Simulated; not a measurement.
# Cr4Si2O8, PBE: a self-consistent calculation at fixed positions

Program: an electronic-structure code (development build), plane waves with its own PAW datasets. The cell is strained, with displaced atoms. It was generated, and needn't be a real material.

## Input

Lengths are in Å, energies in eV and positions fractional. Keys for the starting density, mixing and convergence are left out.

```yaml
crystal:
  lattice:
    - [-2.843854, 0.065533, 4.735466]
    - [2.876504, 0.059328, 4.754885]
    - [2.854102, 5.576012, 0.082434]
  atoms:
    - { symbol: Cr, position: [0.488727, 0.473929, 0.248166] }
    - { symbol: Cr, position: [0.75389, 0.784133, 0.236509] }
    - { symbol: Cr, position: [0.509315, 0.518847, 0.759702] }
    - { symbol: Cr, position: [0.238957, 0.23991, 0.760755] }
    - { symbol: Si, position: [0.140676, 0.096981, 0.275875] }
    - { symbol: Si, position: [0.884436, 0.90471, 0.754371] }
    - { symbol: O, position: [0.333258, 0.152785, 0.093893] }
    - { symbol: O, position: [0.160721, 0.31151, 0.428885] }
    - { symbol: O, position: [0.25302, 0.755913, 0.412009] }
    - { symbol: O, position: [0.757715, 0.282865, 0.105169] }
    - { symbol: O, position: [0.678409, 0.836659, 0.923628] }
    - { symbol: O, position: [0.850684, 0.68386, 0.602482] }
    - { symbol: O, position: [0.734632, 0.223166, 0.602805] }
    - { symbol: O, position: [0.220547, 0.742402, 0.888724] }
kpoints:
  mp_grid: { grid: [4, 4, 3], shift: [0.0, 0.5, 0.0] }
magnetization:
  spin_polarized: false
scf:
  occupations: { method: fermi_dirac }
  lower_state_search: "off"
hamiltonian:
  pseudopotentials: { kind: paw }
  xc: pbe
basis:
  ecutwfc: 420
```

## Result

- Free energy: -19320.7202 eV per cell, -1380.0514 eV per atom (its zero depends on the PAW datasets)
- Energy extrapolated to zero smearing: -19320.4104 eV per cell
- Valence electrons: 112
- k-points at the start of the run: 24
- Spin: not polarised

Electrons near each atom are the smooth valence density's integral over a sphere (radii in Å: Cr 1.40, Si 1.40, O 0.95). The spheres may overlap, only waves up to 11 Å⁻¹ are summed, and the values aren't ionic charges.

| Atom | Electrons |
|---|---|
| Cr 1 | 13.51 |
| Cr 2 | 13.64 |
| Cr 3 | 13.60 |
| Cr 4 | 13.66 |
| Si 5 | 5.92 |
| Si 6 | 7.41 |
| O 7 | 5.77 |
| O 8 | 5.76 |
| O 9 | 5.85 |
| O 10 | 5.79 |
| O 11 | 5.77 |
| O 12 | 5.71 |
| O 13 | 5.97 |
| O 14 | 5.93 |

Long-wave Fourier components of the smooth valence density, as its integral over the cell times exp(-iG·r), in electrons:

| h k l | d, Å | Re | Im |
|---|---|---|---|
| 0 0 1 | 5.578 | 1.91 | 1.10 |
| 1 1 0 | 4.744 | 0.34 | 3.11 |
| 0 1 1 | 4.516 | 12.5 | -0.56 |
| 1 0 0 | 4.500 | -17.3 | -0.24 |
| 0 1 0 | 4.478 | -14.8 | -0.41 |
| 1 0 -1 | 4.449 | -18.5 | -0.08 |
| 1 1 1 | 3.661 | -0.59 | -0.37 |
| 1 1 -1 | 3.568 | -2.63 | -0.87 |
| 0 1 2 | 2.982 | 1.83 | -0.40 |
| 1 0 1 | 2.981 | 1.65 | 3.22 |
| 0 1 -1 | 2.949 | -1.44 | 2.13 |
| 1 0 -2 | 2.937 | -2.48 | -0.80 |
| 1 -1 -1 | 2.860 | 2.37 | -1.22 |
| 0 0 2 | 2.789 | -24.3 | -0.60 |

This state isn't known to be the ground state.
